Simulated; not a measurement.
# CaCN2, a composed functional: a self-consistent calculation at fixed positions

Program: an electronic-structure code (development build), plane waves with its own PAW datasets. The cell is strained, with displaced atoms. It was generated, and needn't be a real material.

## Input

Lengths are in Å, energies in eV and positions fractional. Keys for the starting density, mixing and convergence are left out.

```yaml
crystal:
  lattice:
    - [1.454166, -3.570206, 0.0912]
    - [-0.027976, 2.145566, -3.150179]
    - [3.747852, 3.563174, -0.051206]
  atoms:
    - { symbol: Ca, position: [0.995619, 0.001321, 0.99256] }
    - { symbol: C, position: [0.510853, 0.506588, 0.497076] }
    - { symbol: "N", position: [0.367548, 0.6326, 0.108696] }
    - { symbol: "N", position: [0.62277, 0.373624, 0.890136] }
kpoints:
  mp_grid: { grid: [3, 4, 2], shift: [0, 0, 0] }
magnetization:
  spin_polarized: false
scf:
  occupations: { method: fermi_dirac }
hamiltonian:
  pseudopotentials: { kind: paw }
  xc: { preset: r2scan0, exx: 0.32 }
basis:
  ecutwfc: 500
```

## Result

The hybrid ran on the mesh above. Its free energy and density were then corrected to a 6×6×4 mesh, by adding the change that an r2SCAN run showed between the two meshes.

- Free energy: -2832.9000 eV per cell, -708.2250 eV per atom (its zero depends on the PAW datasets)
- Valence electrons: 24
- k-points at the start of the run: 14
- Spin: not polarised

Electrons near each atom are the smooth valence density's integral over a sphere (radii in Å: Ca 1.40, C 1.06, N 1.02). The spheres may overlap, only waves up to 11 Å⁻¹ are summed, and the values aren't ionic charges.

| Atom | Electrons |
|---|---|
| Ca 1 | 8.99 |
| C 2 | 3.11 |
| N 3 | 4.60 |
| N 4 | 4.61 |

Long-wave Fourier components of the smooth valence density, as the integral over the cell of the density times exp(-iG·r), in electrons:

| h k l | d, Å | Re | Im |
|---|---|---|---|
| 0 0 1 | 4.667 | 11.2 | 0.32 |
| 1 -1 -1 | 3.271 | -1.06 | -0.19 |
| 1 0 0 | 3.173 | -1.20 | 0.17 |
| 0 1 0 | 3.101 | -1.11 | 0.13 |
| 1 -1 0 | 3.040 | 7.59 | 0.14 |
| 0 1 1 | 2.938 | 7.13 | 0.17 |
| 1 0 -1 | 2.904 | 6.99 | -0.27 |
| 1 -1 -2 | 2.422 | 0.82 | -0.60 |
| 1 0 1 | 2.412 | 0.79 | 0.08 |
| 0 0 2 | 2.333 | 6.80 | 0.50 |
| 0 1 -1 | 2.332 | 0.76 | -0.21 |
| 1 -1 1 | 2.158 | 5.69 | 0.51 |
| 0 1 2 | 2.134 | 5.47 | 0.31 |
| 1 0 -2 | 2.087 | 5.28 | -0.06 |

This state isn't known to be the ground state.
